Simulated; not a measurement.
# SnOYb3, PBE: a self-consistent calculation at fixed positions

Program: an electronic-structure code (development build), plane waves with its own PAW datasets. The cell is strained, with displaced atoms. It was generated, and needn't be a real material.

## Input

Lengths are in Å, energies in eV and positions fractional. Keys for the starting density, mixing and convergence are left out.

```yaml
crystal:
  lattice:
    - [4.852693, -0.014302, -0.113652]
    - [-0.014302, 4.663836, 0.108833]
    - [-0.113652, 0.108833, 4.763104]
  atoms:
    - { symbol: Sn, position: [0.089983, 0.985221, 0.982906] }
    - { symbol: O, position: [0.547098, 0.46423, 0.546818] }
    - { symbol: Yb, position: [0.99643, 0.50379, 0.572374], spin: 1, spin_axis: [0.02539, 0.31216, 0.94969] }
    - { symbol: Yb, position: [0.477198, 0.020989, 0.512058], spin: 1, spin_axis: [-0.16682, 0.98048, -0.10404] }
    - { symbol: Yb, position: [0.492505, 0.498484, 0.026304], spin: 1, spin_axis: [-0.66887, -0.71989, -0.1854] }
kpoints:
  mp_grid: { grid: [4, 4, 4], shift: [0.5, 0.5, 0.0] }
magnetization:
  noncollinear: true
  spin_orbit: false
scf:
  occupations: { method: fermi_dirac }
hamiltonian:
  pseudopotentials: { kind: paw }
  xc: pbe
basis:
  ecutwfc: 420
```

## Result

- Free energy: -47980.9470 eV per cell, -9596.1894 eV per atom (its zero depends on the PAW datasets)
- Energy extrapolated to zero smearing: -47980.8763 eV per cell
- Valence electrons: 92
- k-points at the start of the run: 64
- Spin: spinor wavefunctions, with every site's spin moment under 0.01 μB

Electrons near each atom are the smooth valence density's integral over a sphere (radii in Å: Sn 1.40, O 0.95, Yb 1.40). The spheres may overlap, only waves up to 11 Å⁻¹ are summed, and the values aren't ionic charges.

| Atom | Electrons |
|---|---|
| Sn 1 | 12.46 |
| O 2 | 5.73 |
| Yb 3 | 22.23 |
| Yb 4 | 22.30 |
| Yb 5 | 22.21 |

Long-wave Fourier components of the smooth valence density, as its integral over the cell times exp(-iG·r), in electrons:

| h k l | d, Å | Re | Im |
|---|---|---|---|
| 1 0 0 | 4.849 | -15.7 | -7.88 |
| 0 0 1 | 4.755 | -12.4 | 9.84 |
| 0 1 0 | 4.660 | -14.4 | -2.53 |
| 1 0 -1 | 3.478 | -3.79 | -13.9 |
| 0 1 1 | 3.408 | -5.34 | -0.27 |
| 1 -1 0 | 3.367 | -5.63 | -12.8 |
| 1 1 0 | 3.353 | -4.78 | -3.60 |
| 1 0 1 | 3.318 | -3.80 | 3.91 |
| 0 1 -1 | 3.254 | -5.70 | 7.40 |
| 1 -1 -1 | 2.838 | 45.8 | 12.0 |
| 1 1 1 | 2.741 | 48.0 | -10.7 |
| 1 1 -1 | 2.739 | 46.7 | 6.57 |
| 1 -1 1 | 2.666 | 47.4 | -5.72 |
| 2 0 0 | 2.424 | 48.1 | -2.09 |

This state isn't known to be the ground state.
